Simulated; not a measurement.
# Be2Si2Au2, a composed functional: a self-consistent calculation at fixed positions

Program: an electronic-structure code (development build), plane waves with its own PAW datasets. The cell is a known structure type with other elements put in, at an estimated volume. It was generated, and needn't be a real material.

## Input

Lengths are in Å, energies in eV and positions fractional. Keys for the starting density, mixing and convergence are left out.

```yaml
crystal:
  lattice:
    - [1.894207, 3.280863, 0.0]
    - [-1.894207, 3.280863, 0.0]
    - [0.0, 0.0, 6.348946]
  atoms:
    - { symbol: Be, position: [0.0, 0.0, 0.0] }
    - { symbol: Be, position: [0.0, 0.0, 0.5] }
    - { symbol: Si, position: [0.3333, 0.3334, 0.295] }
    - { symbol: Si, position: [0.3334, 0.3333, 0.705] }
    - { symbol: Au, position: [0.6667, 0.6666, 0.222] }
    - { symbol: Au, position: [0.6666, 0.6667, 0.778] }
kpoints:
  mp_grid: { grid: [3, 3, 2], shift: [0, 0, 0] }
magnetization:
  spin_polarized: false
scf:
  occupations: { method: fermi_dirac, width: 0.0133 }
hamiltonian:
  pseudopotentials: { kind: paw }
  xc:
    exchange: hjs_pbesol
    correlation: pbesol
    exx: { coeff: 0.249, omega: 0.274 }
basis:
  ecutwfc: 420
```

## Result

The hybrid ran on the mesh above. Its free energy and density were then corrected to a 6×6×3 mesh, by adding the change that a PBEsol run showed between the two meshes.

- Free energy: -27524.1663 eV per cell, -4587.3610 eV per atom (its zero depends on the PAW datasets)
- Valence electrons: 50
- k-points at the start of the run: 8
- Spin: not polarised

Electrons near each atom are the smooth valence density's integral over a sphere (radii in Å: Be 1.31, Si 1.40, Au 1.40). The spheres may overlap, only waves up to 11 Å⁻¹ are summed, and the values aren't ionic charges.

| Atom | Electrons |
|---|---|
| Be 1 | 1.72 |
| Be 2 | 1.73 |
| Si 3 | 4.33 |
| Si 4 | 4.33 |
| Au 5 | 18.53 |
| Au 6 | 18.53 |

Long-wave Fourier components of the smooth valence density, as its integral over the cell times exp(-iG·r), in electrons:

| h k l | d, Å | Re | Im |
|---|---|---|---|
| 0 0 1 | 6.349 | 4.20 | 0.00 |
| 1 1 0 | 3.281 | -12.7 | -19.4 |
| 0 1 0 | 3.281 | -12.7 | 19.4 |
| 1 0 0 | 3.281 | -12.7 | 19.4 |
| 0 0 2 | 3.175 | -23.9 | 0.00 |
| 1 1 1 | 2.915 | -1.67 | -3.93 |
| 1 1 -1 | 2.915 | -1.67 | -3.93 |
| 0 1 1 | 2.915 | -1.68 | 3.94 |
| 0 1 -1 | 2.915 | -1.67 | 3.93 |
| 1 0 1 | 2.915 | -1.67 | 3.93 |
| 1 0 -1 | 2.915 | -1.68 | 3.94 |
| 1 1 2 | 2.281 | 8.49 | 13.5 |
| 1 1 -2 | 2.281 | 8.49 | 13.5 |
| 0 1 2 | 2.281 | 8.49 | -13.5 |

This state isn't known to be the ground state.
